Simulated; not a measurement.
# Na2As4In2Rb4, r2SCAN: a self-consistent calculation at fixed positions

Program: an electronic-structure code (development build), plane waves with its own PAW datasets. The cell is a known structure type with other elements put in, at an estimated volume, with no exact symmetry. It was generated, and needn't be a real material.

## Input

Lengths are in Å, energies in eV and positions fractional. Keys for the starting density, mixing and convergence are left out.

```yaml
crystal:
  lattice:
    - [-0.08379695, -0.01932284, 7.08813396]
    - [7.07404684, 0.00680197, -0.08364875]
    - [3.5866014, 8.02825284, -3.60766711]
  atoms:
    - { symbol: Na, position: [0.257344, 0.96657, 0.018181] }
    - { symbol: Na, position: [0.750968, 0.002311, 0.991261] }
    - { symbol: As, position: [0.599277, 0.629751, 0.191875] }
    - { symbol: As, position: [0.388474, 0.382556, 0.789505] }
    - { symbol: As, position: [0.897328, 0.831006, 0.790974] }
    - { symbol: As, position: [0.085588, 0.18537, 0.196082] }
    - { symbol: In, position: [0.765364, 0.512154, 0.000398] }
    - { symbol: In, position: [0.269506, 0.510344, 0.004894] }
    - { symbol: Rb, position: [0.829204, 0.416138, 0.646154] }
    - { symbol: Rb, position: [0.175154, 0.582954, 0.360549] }
    - { symbol: Rb, position: [0.685409, 0.063222, 0.353818] }
    - { symbol: Rb, position: [0.341644, 0.925796, 0.655708] }
kpoints:
  mp_grid: { grid: [3, 3, 3], shift: [0.0, 0.5, 0.5] }
magnetization:
  spin_polarized: false
scf:
  occupations: { method: cold, width: 0.2754 }
  lower_state_search: "off"
hamiltonian:
  pseudopotentials: { kind: paw }
  xc: r2scan
basis:
  ecutwfc: 500
```

## Result

- Free energy: -46778.3900 eV per cell, -3898.1992 eV per atom (its zero depends on the PAW datasets)
- Energy extrapolated to zero smearing: -46778.3900 eV per cell
- Valence electrons: 140
- k-points at the start of the run: 14
- Spin: not polarised

Electrons near each atom are the smooth valence density's integral over a sphere (radii in Å: Na 1.40, As 1.40, In 1.40, Rb 1.40). The spheres may overlap, only waves up to 11 Å⁻¹ are summed, and the values aren't ionic charges.

| Atom | Electrons |
|---|---|
| Na 1 | 8.26 |
| Na 2 | 8.27 |
| As 3 | 14.02 |
| As 4 | 13.92 |
| As 5 | 13.97 |
| As 6 | 13.96 |
| In 7 | 11.33 |
| In 8 | 11.33 |
| Rb 9 | 7.46 |
| Rb 10 | 7.46 |
| Rb 11 | 7.46 |
| Rb 12 | 7.47 |

Long-wave Fourier components of the smooth valence density, as its integral over the cell times exp(-iG·r), in electrons:

| h k l | d, Å | Re | Im |
|---|---|---|---|
| 0 0 1 | 8.015 | 38.7 | 0.50 |
| 1 0 -1 | 6.495 | -0.83 | 1.16 |
| 0 1 1 | 6.475 | -12.9 | 3.20 |
| 1 0 0 | 6.468 | 0.46 | 0.90 |
| 0 1 0 | 6.466 | -13.2 | 3.68 |
| 1 -1 -1 | 5.066 | -0.33 | -0.16 |
| 1 1 0 | 4.948 | 1.28 | 0.09 |
| 1 -1 -2 | 4.293 | -27.8 | -0.17 |
| 1 0 -2 | 4.278 | 0.69 | -0.89 |
| 1 -1 0 | 4.272 | 24.8 | 5.64 |
| 0 1 2 | 4.267 | -3.22 | 3.95 |
| 0 1 -1 | 4.260 | -2.18 | 2.66 |
| 1 0 1 | 4.255 | -0.58 | -0.60 |
| 1 1 -1 | 4.215 | 30.3 | -1.87 |

This state isn't known to be the ground state.
